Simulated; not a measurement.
# K2NaAlTe6, PBE: a self-consistent calculation at fixed positions

Program: an electronic-structure code (development build), plane waves with its own PAW datasets. The cell is a known structure type with other elements put in, then strained and with its atoms displaced. It was generated, and needn't be a real material.

## Input

Lengths are in Å, energies in eV and positions fractional. Keys for the starting density, mixing and convergence are left out.

```yaml
crystal:
  lattice:
    - [0.063622, 4.86997, 4.990093]
    - [4.981841, 0.033156, 5.020559]
    - [4.980749, 4.899344, 0.034248]
  atoms:
    - { symbol: K, position: [0.247812, 0.272595, 0.240607] }
    - { symbol: K, position: [0.758928, 0.750942, 0.748433] }
    - { symbol: Na, position: [0.486388, 0.505854, 0.503368] }
    - { symbol: Al, position: [0.000341, 0.01025, 0.003716] }
    - { symbol: Te, position: [0.779645, 0.218374, 0.237842] }
    - { symbol: Te, position: [0.230187, 0.770627, 0.215654] }
    - { symbol: Te, position: [0.222422, 0.779476, 0.774251] }
    - { symbol: Te, position: [0.79932, 0.205859, 0.781225] }
    - { symbol: Te, position: [0.220366, 0.230301, 0.764065] }
    - { symbol: Te, position: [0.796189, 0.787328, 0.211529] }
kpoints:
  mp_grid: { grid: [3, 3, 3], shift: [0.5, 0.0, 0.0] }
magnetization:
  spin_polarized: false
scf:
  occupations: { method: fermi_dirac }
  lower_state_search: "off"
hamiltonian:
  pseudopotentials: { kind: paw }
  xc: pbe
basis:
  ecutwfc: 420
```

## Result

- Free energy: -46968.9727 eV per cell, -4696.8973 eV per atom (its zero depends on the PAW datasets)
- Energy extrapolated to zero smearing: -46968.8625 eV per cell
- Valence electrons: 126
- k-points at the start of the run: 14
- Spin: not polarised

Electrons near each atom are the smooth valence density's integral over a sphere (radii in Å: K 1.40, Na 1.40, Al 1.40, Te 1.40). The spheres may overlap, only waves up to 11 Å⁻¹ are summed, and the values aren't ionic charges.

| Atom | Electrons |
|---|---|
| K 1 | 7.90 |
| K 2 | 7.90 |
| Na 3 | 8.69 |
| Al 4 | 5.17 |
| Te 5 | 14.41 |
| Te 6 | 14.45 |
| Te 7 | 14.37 |
| Te 8 | 14.51 |
| Te 9 | 14.42 |
| Te 10 | 14.46 |

Long-wave Fourier components of the smooth valence density, as its integral over the cell times exp(-iG·r), in electrons:

| h k l | d, Å | Re | Im |
|---|---|---|---|
| 1 1 1 | 5.748 | 10.1 | -0.88 |
| 0 0 1 | 5.696 | 7.32 | 0.39 |
| 0 1 0 | 5.696 | 8.34 | 0.38 |
| 1 0 0 | 5.650 | 11.4 | -1.62 |
| 1 1 0 | 4.988 | 23.8 | 3.64 |
| 0 1 1 | 4.949 | 22.5 | 3.40 |
| 1 0 1 | 4.868 | 23.4 | 1.70 |
| 1 2 1 | 3.536 | 1.11 | 1.90 |
| 1 1 2 | 3.493 | 0.67 | 2.13 |
| 1 0 -1 | 3.490 | 0.78 | -0.15 |
| 2 1 1 | 3.485 | 2.69 | 2.33 |
| 0 1 -1 | 3.483 | 1.22 | 0.94 |
| 1 -1 0 | 3.449 | 1.55 | 5.04 |
| 2 2 1 | 3.014 | -10.9 | 0.84 |

This state isn't known to be the ground state.
